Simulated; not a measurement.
# Fe2O6La2, PBE: a self-consistent calculation at fixed positions

Program: an electronic-structure code (development build), plane waves with its own PAW datasets. The cell is strained, with displaced atoms. It was generated, and needn't be a real material.

## Input

Lengths are in Å, energies in eV and positions fractional. Keys for the starting density, mixing and convergence are left out.

```yaml
crystal:
  lattice:
    - [3.907101, 0.001443, -3.906851]
    - [-0.002246, 3.907398, -0.003689]
    - [3.903559, -0.005935, 3.903309]
  atoms:
    - { symbol: Fe, position: [0.03225, 0.487866, 0.497086] }
    - { symbol: Fe, position: [0.497491, 0.498558, 0.997491] }
    - { symbol: O, position: [0.277034, 0.479217, 0.218499] }
    - { symbol: O, position: [0.717751, 0.47999, 0.730471] }
    - { symbol: O, position: [0.256816, 0.476645, 0.746431] }
    - { symbol: O, position: [0.748357, 0.492426, 0.274482] }
    - { symbol: O, position: [0.012966, 0.000443, 0.497028] }
    - { symbol: O, position: [0.523654, 0.006579, 0.002015] }
    - { symbol: La, position: [0.012532, 0.993404, 0.017187] }
    - { symbol: La, position: [0.521905, 0.020194, 0.529041] }
kpoints:
  mp_grid: { grid: [3, 5, 3], shift: [0.0, 0.0, 0.5] }
magnetization:
  spin_polarized: false
scf:
  occupations: { method: fermi_dirac }
  lower_state_search: "off"
hamiltonian:
  pseudopotentials: { kind: paw }
  xc: pbe
basis:
  ecutwfc: 420
```

## Result

- Free energy: -24872.3482 eV per cell, -2487.2348 eV per atom (its zero depends on the PAW datasets)
- Energy extrapolated to zero smearing: -24872.1373 eV per cell
- Valence electrons: 90
- k-points at the start of the run: 23
- Spin: not polarised

Electrons near each atom are the smooth valence density's integral over a sphere (radii in Å: Fe 1.40, O 0.95, La 1.40). The spheres may overlap, only waves up to 11 Å⁻¹ are summed, and the values aren't ionic charges.

| Atom | Electrons |
|---|---|
| Fe 1 | 16.45 |
| Fe 2 | 17.10 |
| O 3 | 5.74 |
| O 4 | 5.68 |
| O 5 | 5.71 |
| O 6 | 5.63 |
| O 7 | 5.67 |
| O 8 | 5.67 |
| La 9 | 8.08 |
| La 10 | 8.17 |

Long-wave Fourier components of the smooth valence density, as its integral over the cell times exp(-iG·r), in electrons:

| h k l | d, Å | Re | Im |
|---|---|---|---|
| 1 0 0 | 5.525 | -2.60 | -2.21 |
| 0 0 1 | 5.520 | -0.55 | 0.49 |
| 0 1 0 | 3.907 | -24.1 | -4.13 |
| 1 0 1 | 3.905 | -24.1 | -2.47 |
| 1 0 -1 | 3.905 | -24.2 | 2.53 |
| 0 1 -1 | 3.192 | -0.05 | 1.21 |
| 1 1 0 | 3.191 | 1.73 | 3.47 |
| 1 -1 0 | 3.189 | 2.83 | 2.67 |
| 0 1 1 | 3.186 | 1.07 | 1.47 |
| 1 1 -1 | 2.765 | 20.0 | 1.05 |
| 1 -1 1 | 2.764 | 19.5 | -1.28 |
| 2 0 0 | 2.763 | 19.3 | -7.39 |
| 1 1 1 | 2.761 | 19.2 | 0.80 |
| 0 0 2 | 2.760 | 20.3 | -2.78 |

This state isn't known to be the ground state.
